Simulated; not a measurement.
# RbWN3O6, a composed functional: a self-consistent calculation at fixed positions

Program: an electronic-structure code (development build), plane waves with its own PAW datasets. The cell is a known structure type with other elements put in, at an estimated volume. It was generated, and needn't be a real material.

## Input

Lengths are in Å, energies in eV and positions fractional. Keys for the starting density, mixing and convergence are left out.

```yaml
crystal:
  lattice:
    - [5.3289352, 0.0, 0.0]
    - [0.0, 5.3289352, 0.0]
    - [0.0, 0.0, 5.3289352]
  atoms:
    - { symbol: Rb, position: [0.0, 0.0, 0.0] }
    - { symbol: W, position: [0.5, 0.5, 0.5] }
    - { symbol: "N", position: [0.0, 0.5, 0.5] }
    - { symbol: "N", position: [0.5, 0.0, 0.5] }
    - { symbol: "N", position: [0.5, 0.5, 0.0] }
    - { symbol: O, position: [0.0, 0.24, 0.5] }
    - { symbol: O, position: [0.0, 0.76, 0.5] }
    - { symbol: O, position: [0.5, 0.0, 0.24] }
    - { symbol: O, position: [0.5, 0.0, 0.76] }
    - { symbol: O, position: [0.24, 0.5, 0.0] }
    - { symbol: O, position: [0.76, 0.5, 0.0] }
kpoints:
  mp_grid: { grid: [4, 4, 4], shift: [0.5, 0.5, 0.5] }
magnetization:
  spin_polarized: false
scf:
  occupations: { method: fermi_dirac }
  lower_state_search: "off"
hamiltonian:
  pseudopotentials: { kind: paw }
  xc: { exchange: r2scan, correlation: pbe }
basis:
  ecutwfc: 500
```

## Result

- Free energy: -18207.6786 eV per cell, -1655.2435 eV per atom (its zero depends on the PAW datasets)
- Energy extrapolated to zero smearing: -18207.4347 eV per cell
- Valence electrons: 74
- k-points at the start of the run: 4
- Spin: not polarised

Electrons near each atom are the smooth valence density's integral over a sphere (radii in Å: Rb 1.40, W 1.40, N 1.02, O 0.95). The spheres may overlap, only waves up to 11 Å⁻¹ are summed, and the values aren't ionic charges.

| Atom | Electrons |
|---|---|
| Rb 1 | 7.49 |
| W 2 | 11.73 |
| N 3 | 5.20 |
| N 4 | 5.20 |
| N 5 | 5.20 |
| O 6 | 5.64 |
| O 7 | 5.64 |
| O 8 | 5.64 |
| O 9 | 5.64 |
| O 10 | 5.64 |
| O 11 | 5.64 |

Long-wave Fourier components of the smooth valence density, as its integral over the cell times exp(-iG·r), in electrons:

| h k l | d, Å | Re | Im |
|---|---|---|---|
| 0 0 1 | 5.329 | -7.71 | 0.00 |
| 0 1 0 | 5.329 | -7.71 | 0.00 |
| 1 0 0 | 5.329 | -7.71 | 0.00 |
| 0 1 1 | 3.768 | 0.84 | 0.00 |
| 0 1 -1 | 3.768 | 0.84 | 0.00 |
| 1 0 1 | 3.768 | 0.84 | 0.00 |
| 1 0 -1 | 3.768 | 0.84 | 0.00 |
| 1 1 0 | 3.768 | 0.84 | 0.00 |
| 1 -1 0 | 3.768 | 0.84 | 0.00 |
| 1 1 1 | 3.077 | 4.66 | 0.00 |
| 1 1 -1 | 3.077 | 4.66 | 0.00 |
| 1 -1 1 | 3.077 | 4.66 | 0.00 |
| 1 -1 -1 | 3.077 | 4.66 | 0.00 |
| 0 0 2 | 2.664 | 25.9 | 0.00 |

This state isn't known to be the ground state.
